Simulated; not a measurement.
# Sr2Se2, PBE: a self-consistent calculation at fixed positions

Program: an electronic-structure code (development build), plane waves with its own PAW datasets. The cell is strained, with displaced atoms. It was generated, and needn't be a real material.

## Input

Lengths are in Å, energies in eV and positions fractional. Keys for the starting density, mixing and convergence are left out.

```yaml
crystal:
  lattice:
    - [-3.176147, 0.018098, 3.174363]
    - [3.17255, -0.000162, 3.170766]
    - [-0.01826, 6.351417, 0.017935]
  atoms:
    - { symbol: Sr, position: [0.009523, 0.999686, 0.017446] }
    - { symbol: Sr, position: [0.499316, 0.461886, 0.554034] }
    - { symbol: Se, position: [0.00648, 0.018853, 0.466993] }
    - { symbol: Se, position: [0.477982, 0.507987, 0.993229] }
kpoints:
  mp_grid: { grid: [4, 4, 3], shift: [0.5, 0.0, 0.5] }
magnetization:
  spin_polarized: false
scf:
  occupations: { method: fermi_dirac }
  lower_state_search: "off"
hamiltonian:
  pseudopotentials: { kind: paw }
  xc: pbe
basis:
  ecutwfc: 420
```

## Result

- Free energy: -18034.3873 eV per cell, -4508.5968 eV per atom (its zero depends on the PAW datasets)
- Energy extrapolated to zero smearing: -18034.3873 eV per cell
- Valence electrons: 52
- k-points at the start of the run: 24
- Spin: not polarised

Electrons near each atom are the smooth valence density's integral over a sphere (radii in Å: Sr 1.40, Se 1.40). The spheres may overlap, only waves up to 11 Å⁻¹ are summed, and the values aren't ionic charges.

| Atom | Electrons |
|---|---|
| Sr 1 | 8.03 |
| Sr 2 | 8.04 |
| Se 3 | 15.10 |
| Se 4 | 15.12 |

Long-wave Fourier components of the smooth valence density, as the integral over the cell of the density times exp(-iG·r), in electrons:

| h k l | d, Å | Re | Im |
|---|---|---|---|
| 0 0 1 | 6.351 | 0.69 | -0.63 |
| 1 0 0 | 4.490 | 0.10 | -2.85 |
| 0 1 0 | 4.485 | 0.10 | -2.49 |
| 1 0 1 | 3.681 | -13.3 | -7.15 |
| 0 1 -1 | 3.664 | -13.6 | 8.88 |
| 0 1 1 | 3.664 | -13.3 | -2.19 |
| 1 0 -1 | 3.653 | -13.2 | 4.06 |
| 0 0 2 | 3.176 | 30.4 | 1.44 |
| 1 -1 0 | 3.174 | 32.2 | 1.58 |
| 1 1 0 | 3.172 | 32.3 | 0.10 |
| 1 -1 1 | 2.846 | 0.79 | 1.11 |
| 1 1 1 | 2.845 | -0.10 | 0.62 |
| 1 -1 -1 | 2.833 | 0.01 | 2.60 |
| 1 1 -1 | 2.832 | 1.41 | 2.06 |

This state isn't known to be the ground state.
